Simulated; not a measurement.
# CrF6, r2SCAN: a self-consistent calculation at fixed positions

Program: an electronic-structure code (development build), plane waves with its own PAW datasets. The cell is a known structure type with other elements put in, at an estimated volume. It was generated, and needn't be a real material.

## Input

Lengths are in Å, energies in eV and positions fractional. Keys for the starting density, mixing and convergence are left out.

```yaml
crystal:
  lattice:
    - [4.186834, 0.0, 0.0]
    - [0.0, 4.186834, 0.0]
    - [0.0, 0.0, 4.186834]
  atoms:
    - { symbol: Cr, position: [0.5, 0.5, 0.5] }
    - { symbol: F, position: [0.293, 0.0, 0.0] }
    - { symbol: F, position: [0.0, 0.293, 0.0] }
    - { symbol: F, position: [0.707, 0.0, 0.0] }
    - { symbol: F, position: [0.0, 0.707, 0.0] }
    - { symbol: F, position: [0.0, 0.0, 0.293] }
    - { symbol: F, position: [0.0, 0.0, 0.707] }
kpoints:
  mp_grid: { grid: [4, 4, 4], shift: [0.0, 0.0, 0.0] }
magnetization:
  spin_polarized: false
scf:
  occupations: { method: fermi_dirac }
  lower_state_search: "off"
hamiltonian:
  pseudopotentials: { kind: paw }
  xc: r2scan
basis:
  ecutwfc: 500
```

## Result

- Free energy: -8206.1271 eV per cell, -1172.3039 eV per atom (its zero depends on the PAW datasets)
- Energy extrapolated to zero smearing: -8206.0315 eV per cell
- Valence electrons: 56
- k-points at the start of the run: 10
- Spin: not polarised

Electrons near each atom are the smooth valence density's integral over a sphere (radii in Å: Cr 1.40, F 0.96). The spheres may overlap, only waves up to 11 Å⁻¹ are summed, and the values aren't ionic charges.

| Atom | Electrons |
|---|---|
| Cr 1 | 12.27 |
| F 2 | 6.73 |
| F 3 | 6.73 |
| F 4 | 6.73 |
| F 5 | 6.73 |
| F 6 | 6.73 |
| F 7 | 6.73 |

Long-wave Fourier components of the smooth valence density, as its integral over the cell times exp(-iG·r), in electrons:

| h k l | d, Å | Re | Im |
|---|---|---|---|
| 0 0 1 | 4.187 | 10.3 | 0.00 |
| 0 1 0 | 4.187 | 10.3 | 0.00 |
| 1 0 0 | 4.187 | 10.3 | 0.00 |
| 0 1 1 | 2.961 | 14.0 | 0.00 |
| 0 1 -1 | 2.961 | 14.0 | 0.00 |
| 1 0 1 | 2.961 | 14.0 | 0.00 |
| 1 0 -1 | 2.961 | 14.0 | 0.00 |
| 1 1 0 | 2.961 | 14.0 | 0.00 |
| 1 -1 0 | 2.961 | 14.0 | 0.00 |
| 1 1 1 | 2.417 | -15.7 | 0.00 |
| 1 1 -1 | 2.417 | -15.7 | 0.00 |
| 1 -1 1 | 2.417 | -15.7 | 0.00 |
| 1 -1 -1 | 2.417 | -15.7 | 0.00 |
| 0 0 2 | 2.093 | 16.4 | 0.00 |

This state isn't known to be the ground state.
